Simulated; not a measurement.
# Se4Lu4, PBEsol: a self-consistent calculation at fixed positions

Program: an electronic-structure code (development build), plane waves with its own PAW datasets. The cell is strained, with displaced atoms. It was generated, and needn't be a real material.

## Input

Lengths are in Å, energies in eV and positions fractional. Keys for the starting density, mixing and convergence are left out.

```yaml
crystal:
  lattice:
    - [-2.826439, -0.002376, 2.797006]
    - [2.826243, -5.66916, 2.801562]
    - [2.91232, 5.750487, 2.878137]
  atoms:
    - { symbol: Se, position: [0.011975, 0.244938, 0.75935] }
    - { symbol: Se, position: [0.993055, 0.751684, 0.273095] }
    - { symbol: Se, position: [0.501568, 0.252205, 0.23931] }
    - { symbol: Se, position: [0.494921, 0.762186, 0.772436] }
    - { symbol: Lu, position: [0.981663, 0.998392, 0.002202] }
    - { symbol: Lu, position: [0.996728, 0.501359, 0.511487] }
    - { symbol: Lu, position: [0.497165, 0.994436, 0.492052] }
    - { symbol: Lu, position: [0.517862, 0.513165, 0.002573] }
kpoints:
  mp_grid: { grid: [5, 3, 3], shift: [0.5, 0.5, 0.0] }
magnetization:
  spin_polarized: false
scf:
  occupations: { method: fermi_dirac }
  lower_state_search: "off"
hamiltonian:
  pseudopotentials: { kind: paw }
  xc: pbesol
basis:
  ecutwfc: 420
```

## Result

- Free energy: -80155.3171 eV per cell, -10019.4146 eV per atom (its zero depends on the PAW datasets)
- Energy extrapolated to zero smearing: -80155.2501 eV per cell
- Valence electrons: 164
- k-points at the start of the run: 23
- Spin: not polarised

Electrons near each atom are the smooth valence density's integral over a sphere (radii in Å: Se 1.40, Lu 1.40). The spheres may overlap, only waves up to 11 Å⁻¹ are summed, and the values aren't ionic charges.

| Atom | Electrons |
|---|---|
| Se 1 | 15.17 |
| Se 2 | 15.23 |
| Se 3 | 15.18 |
| Se 4 | 15.23 |
| Lu 5 | 22.95 |
| Lu 6 | 22.85 |
| Lu 7 | 22.91 |
| Lu 8 | 22.90 |

Long-wave Fourier components of the smooth valence density, as its integral over the cell times exp(-iG·r), in electrons:

| h k l | d, Å | Re | Im |
|---|---|---|---|
| 0 0 1 | 6.655 | 1.88 | -0.16 |
| 0 1 0 | 6.530 | 1.60 | 3.07 |
| 0 1 -1 | 5.709 | 0.11 | 0.31 |
| 0 1 1 | 4.036 | 0.27 | -1.65 |
| 1 0 0 | 3.976 | -0.05 | 3.87 |
| 0 1 -2 | 3.470 | 5.87 | -1.62 |
| 1 0 -1 | 3.427 | -5.35 | 1.48 |
| 0 2 -1 | 3.416 | -1.12 | -3.46 |
| 1 -1 0 | 3.408 | 0.60 | 1.06 |
| 1 0 1 | 3.400 | -1.52 | 6.47 |
| 1 1 0 | 3.384 | -1.59 | -2.45 |
| 0 0 2 | 3.327 | 27.1 | 4.52 |
| 0 2 0 | 3.265 | 25.8 | -0.06 |
| 1 1 -1 | 3.264 | 25.8 | -1.43 |

This state isn't known to be the ground state.
